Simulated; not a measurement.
# Zn2Cr4Pb8, r2SCAN: a self-consistent calculation at fixed positions

Program: an electronic-structure code (development build), plane waves with its own PAW datasets. The cell is a known structure type with other elements put in, then strained and with its atoms displaced. It was generated, and needn't be a real material.

## Input

Lengths are in Å, energies in eV and positions fractional. Keys for the starting density, mixing and convergence are left out.

```yaml
crystal:
  lattice:
    - [0.010306, 5.477746, 5.510074]
    - [5.537358, -0.014614, 5.534995]
    - [5.54724, 5.512549, -0.024496]
  atoms:
    - { symbol: Zn, position: [0.992125, 0.999685, 0.991366] }
    - { symbol: Zn, position: [0.278016, 0.261438, 0.227543] }
    - { symbol: Cr, position: [0.624765, 0.607593, 0.620814] }
    - { symbol: Cr, position: [0.106837, 0.636188, 0.603346] }
    - { symbol: Cr, position: [0.637554, 0.618998, 0.135806] }
    - { symbol: Cr, position: [0.623996, 0.135739, 0.60899] }
    - { symbol: Pb, position: [0.366576, 0.393861, 0.401235] }
    - { symbol: Pb, position: [0.403702, 0.871839, 0.876363] }
    - { symbol: Pb, position: [0.379645, 0.362748, 0.857439] }
    - { symbol: Pb, position: [0.892398, 0.398588, 0.864038] }
    - { symbol: Pb, position: [0.861284, 0.375262, 0.387165] }
    - { symbol: Pb, position: [0.862737, 0.878149, 0.851971] }
    - { symbol: Pb, position: [0.405243, 0.854491, 0.368228] }
    - { symbol: Pb, position: [0.887642, 0.865622, 0.3931] }
kpoints:
  mp_grid: { grid: [3, 3, 3], shift: [0.5, 0.0, 0.5] }
magnetization:
  spin_polarized: false
scf:
  occupations: { method: fermi_dirac }
  lower_state_search: "off"
hamiltonian:
  pseudopotentials: { kind: paw }
  xc: r2scan
basis:
  ecutwfc: 500
```

## Result

- Free energy: -115533.7519 eV per cell, -8252.4108 eV per atom (its zero depends on the PAW datasets)
- Energy extrapolated to zero smearing: -115533.4948 eV per cell
- Valence electrons: 192
- k-points at the start of the run: 14
- Spin: not polarised

Electrons near each atom are the smooth valence density's integral over a sphere (radii in Å: Zn 1.40, Cr 1.40, Pb 1.40). The spheres may overlap, only waves up to 11 Å⁻¹ are summed, and the values aren't ionic charges.

| Atom | Electrons |
|---|---|
| Zn 1 | 11.48 |
| Zn 2 | 11.55 |
| Cr 3 | 13.24 |
| Cr 4 | 13.62 |
| Cr 5 | 13.35 |
| Cr 6 | 13.44 |
| Pb 7 | 12.31 |
| Pb 8 | 12.16 |
| Pb 9 | 12.24 |
| Pb 10 | 12.24 |
| Pb 11 | 12.26 |
| Pb 12 | 12.24 |
| Pb 13 | 12.23 |
| Pb 14 | 12.29 |

Long-wave Fourier components of the smooth valence density, as its integral over the cell times exp(-iG·r), in electrons:

| h k l | d, Å | Re | Im |
|---|---|---|---|
| 0 0 1 | 6.406 | -13.6 | 9.92 |
| 0 1 0 | 6.391 | -12.1 | 8.95 |
| 1 1 1 | 6.368 | -15.3 | -14.2 |
| 1 0 0 | 6.352 | -9.77 | 12.2 |
| 0 1 1 | 5.537 | 7.51 | -0.16 |
| 1 1 0 | 5.535 | -3.29 | 3.76 |
| 1 0 1 | 5.502 | -2.02 | 1.03 |
| 0 1 -1 | 3.920 | 19.1 | -3.41 |
| 1 2 1 | 3.915 | 20.1 | 1.15 |
| 1 0 -1 | 3.914 | 18.2 | -5.35 |
| 1 1 2 | 3.910 | 20.4 | 3.91 |
| 1 -1 0 | 3.896 | 19.4 | -1.93 |
| 2 1 1 | 3.885 | 19.2 | -11.5 |
| 1 1 -1 | 3.345 | 16.7 | -23.2 |

This state isn't known to be the ground state.
